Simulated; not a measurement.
# Si2Gd2, PBE: a self-consistent calculation at fixed positions

Program: an electronic-structure code (development build), plane waves with its own PAW datasets. The cell is a known structure type with other elements put in, then strained and with its atoms displaced. It was generated, and needn't be a real material.

## Input

Lengths are in Å, energies in eV and positions fractional. Keys for the starting density, mixing and convergence are left out.

```yaml
crystal:
  lattice:
    - [-4.109058, -0.10418, 0.017005]
    - [-0.122298, -4.840009, 0.04973]
    - [0.037675, 2.361526, 5.615869]
  atoms:
    - { symbol: Si, position: [0.71135, 0.07285, 0.140389] }
    - { symbol: Si, position: [0.21633, 0.962386, 0.883289] }
    - { symbol: Gd, position: [0.727095, 0.37382, 0.730841] }
    - { symbol: Gd, position: [0.266855, 0.603151, 0.297366] }
kpoints:
  mp_grid: { grid: [5, 4, 3], shift: [0.0, 0.0, 0.5] }
magnetization:
  spin_polarized: true
scf:
  occupations: { method: fermi_dirac, width: 0.0794 }
hamiltonian:
  pseudopotentials: { kind: paw }
  xc: pbe
basis:
  ecutwfc: 420
```

## Result

- Free energy: -19938.0931 eV per cell, -4984.5233 eV per atom (its zero depends on the PAW datasets)
- Energy extrapolated to zero smearing: -19938.0374 eV per cell
- Valence electrons: 44
- k-points at the start of the run: 31
- Spin: collinear
- Total spin moment of the cell: about 15.0 μB

Electrons near each atom are the smooth valence density's integral over a sphere (radii in Å: Si 1.40, Gd 1.40). The spheres may overlap, only waves up to 11 Å⁻¹ are summed, and the values aren't ionic charges. The spin moments are the program's own, from other spheres that don't overlap.

| Atom | Electrons | Spin moment, μB |
|---|---|---|
| Si 1 | 3.20 | -0.03 |
| Si 2 | 3.18 | -0.03 |
| Gd 3 | 15.61 | 7.10 |
| Gd 4 | 15.62 | 7.04 |

Long-wave Fourier components of the smooth valence density, as its integral over the cell times exp(-iG·r), in electrons:

| h k l | d, Å | Re | Im |
|---|---|---|---|
| 0 0 1 | 5.640 | -2.23 | 0.25 |
| 0 1 0 | 4.477 | -16.0 | -1.98 |
| 0 1 -1 | 4.411 | -8.94 | -2.28 |
| 1 0 0 | 4.105 | -3.31 | -0.08 |
| 1 0 1 | 3.331 | -19.2 | 1.83 |
| 1 0 -1 | 3.307 | 20.2 | 1.75 |
| 1 1 0 | 3.103 | 16.7 | 1.56 |
| 1 1 -1 | 3.072 | -17.8 | -3.25 |
| 0 1 1 | 2.998 | 17.3 | -0.43 |
| 1 -1 0 | 2.953 | -12.1 | 0.34 |
| 1 -1 1 | 2.942 | 19.5 | -2.43 |
| 0 1 -2 | 2.939 | 19.4 | 4.83 |
| 0 0 2 | 2.820 | -17.9 | 3.19 |
| 1 1 1 | 2.465 | 9.30 | 0.06 |

This state isn't known to be the ground state.
